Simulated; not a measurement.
# S4Mo4Ge2, a composed functional: a self-consistent calculation at fixed positions

Program: an electronic-structure code (development build), plane waves with its own PAW datasets. The cell is a known structure type with other elements put in, at an estimated volume. It was generated, and needn't be a real material.

## Input

Lengths are in Å, energies in eV and positions fractional. Keys for the starting density, mixing and convergence are left out.

```yaml
crystal:
  lattice:
    - [6.216259, 0.0, 0.0]
    - [0.0, 3.039093, 0.0]
    - [-2.378885, 0.0, 8.611245]
  atoms:
    - { symbol: S, position: [0.2783, 0.25, 0.9891] }
    - { symbol: S, position: [0.7217, 0.75, 0.0109] }
    - { symbol: Mo, position: [0.6645, 0.25, 0.4802] }
    - { symbol: Mo, position: [0.3355, 0.75, 0.5198] }
    - { symbol: Ge, position: [0.9971, 0.25, 0.3378] }
    - { symbol: Ge, position: [0.0029, 0.75, 0.6622] }
    - { symbol: S, position: [0.526, 0.25, 0.6933] }
    - { symbol: S, position: [0.474, 0.75, 0.3067] }
    - { symbol: Mo, position: [0.8943, 0.25, 0.8857] }
    - { symbol: Mo, position: [0.1057, 0.75, 0.1143] }
kpoints:
  mp_grid: { grid: [3, 6, 2], shift: [0.0, 0.5, 0.5] }
magnetization:
  spin_polarized: false
scf:
  occupations: { method: fermi_dirac }
  lower_state_search: "off"
hamiltonian:
  pseudopotentials: { kind: paw }
  xc: { exchange: r2scan, correlation: pbe }
basis:
  ecutwfc: 500
```

## Result

- Free energy: -32100.9103 eV per cell, -3210.0910 eV per atom (its zero depends on the PAW datasets)
- Energy extrapolated to zero smearing: -32100.8579 eV per cell
- Valence electrons: 108
- k-points at the start of the run: 9
- Spin: not polarised

Electrons near each atom are the smooth valence density's integral over a sphere (radii in Å: S 1.32, Mo 1.40, Ge 1.40). The spheres may overlap, only waves up to 11 Å⁻¹ are summed, and the values aren't ionic charges.

| Atom | Electrons |
|---|---|
| S 1 | 5.68 |
| S 2 | 5.68 |
| Mo 3 | 13.18 |
| Mo 4 | 13.18 |
| Ge 5 | 13.03 |
| Ge 6 | 13.03 |
| S 7 | 5.91 |
| S 8 | 5.91 |
| Mo 9 | 13.16 |
| Mo 10 | 13.16 |

Long-wave Fourier components of the smooth valence density, as its integral over the cell times exp(-iG·r), in electrons:

| h k l | d, Å | Re | Im |
|---|---|---|---|
| 0 0 1 | 8.611 | -13.0 | 0.00 |
| 1 0 0 | 5.992 | 20.2 | 0.00 |
| 1 0 -1 | 5.678 | 21.5 | 0.00 |
| 1 0 1 | 4.400 | 5.82 | 0.00 |
| 0 0 2 | 4.306 | 14.3 | 0.00 |
| 1 0 -2 | 4.044 | 1.36 | 0.00 |
| 1 0 2 | 3.124 | -24.2 | 0.00 |
| 2 0 -1 | 3.097 | 2.88 | 0.00 |
| 2 0 0 | 2.996 | 15.8 | 0.00 |
| 1 0 -3 | 2.908 | 16.2 | 0.00 |
| 0 0 3 | 2.870 | 6.09 | 0.00 |
| 0 1 1 | 2.866 | -3.55 | 0.00 |
| 0 1 -1 | 2.866 | 3.55 | 0.00 |
| 2 0 -2 | 2.839 | -9.58 | 0.00 |

This state isn't known to be the ground state.
